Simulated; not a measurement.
# Cd2Sb2Ca, r2SCAN: a self-consistent calculation at fixed positions

Program: an electronic-structure code (development build), plane waves with its own PAW datasets. The cell matches entry 7221360 of the Crystallography Open Database, at 0.973 times its volume per atom.

## Input

Lengths are in Å, energies in eV and positions fractional. Keys for the starting density, mixing and convergence are left out.

```yaml
crystal:
  lattice:
    - [2.303687, 3.990101, 0.0]
    - [-2.303687, 3.990101, 0.0]
    - [0.0, 0.0, 7.528979]
  atoms:
    - { symbol: Cd, position: [0.3333, 0.3334, 0.6297] }
    - { symbol: Cd, position: [0.6667, 0.6666, 0.3703] }
    - { symbol: Sb, position: [0.3333, 0.3334, 0.2387] }
    - { symbol: Sb, position: [0.6667, 0.6666, 0.7613] }
    - { symbol: Ca, position: [0.0, 0.0, 0.0] }
kpoints:
  mp_grid: { grid: [5, 5, 3], shift: [0.0, 0.0, 0.0] }
magnetization:
  spin_polarized: false
scf:
  occupations: { method: gaussian, width: 0.1024 }
  lower_state_search: "off"
hamiltonian:
  pseudopotentials: { kind: paw }
  xc: r2scan
basis:
  ecutwfc: 500
```

## Result

- Free energy: -31359.1722 eV per cell, -6271.8344 eV per atom (its zero depends on the PAW datasets)
- Energy extrapolated to zero smearing: -31359.1722 eV per cell
- Valence electrons: 80
- k-points at the start of the run: 24
- Spin: not polarised

Electrons near each atom are the smooth valence density's integral over a sphere (radii in Å: Cd 1.40, Sb 1.40, Ca 1.40). The spheres may overlap, only waves up to 11 Å⁻¹ are summed, and the values aren't ionic charges.

| Atom | Electrons |
|---|---|
| Cd 1 | 18.75 |
| Cd 2 | 18.75 |
| Sb 3 | 13.28 |
| Sb 4 | 13.28 |
| Ca 5 | 8.39 |

Long-wave Fourier components of the smooth valence density, as its integral over the cell times exp(-iG·r), in electrons:

| h k l | d, Å | Re | Im |
|---|---|---|---|
| 0 0 1 | 7.529 | -14.7 | 0.00 |
| 0 1 0 | 3.990 | -19.9 | 0.00 |
| 1 0 0 | 3.990 | -19.8 | 0.00 |
| 1 1 0 | 3.990 | -19.8 | 0.00 |
| 0 0 2 | 3.764 | -16.1 | 0.00 |
| 0 1 1 | 3.526 | 16.9 | 0.00 |
| 0 1 -1 | 3.526 | 14.5 | 0.00 |
| 1 0 1 | 3.526 | 16.9 | 0.00 |
| 1 0 -1 | 3.526 | 14.5 | 0.00 |
| 1 1 1 | 3.526 | 14.5 | 0.00 |
| 1 1 -1 | 3.526 | 16.9 | 0.00 |
| 0 1 2 | 2.738 | -9.78 | 0.00 |
| 0 1 -2 | 2.738 | 37.8 | 0.00 |
| 1 0 2 | 2.738 | -9.80 | 0.00 |

This state isn't known to be the ground state.
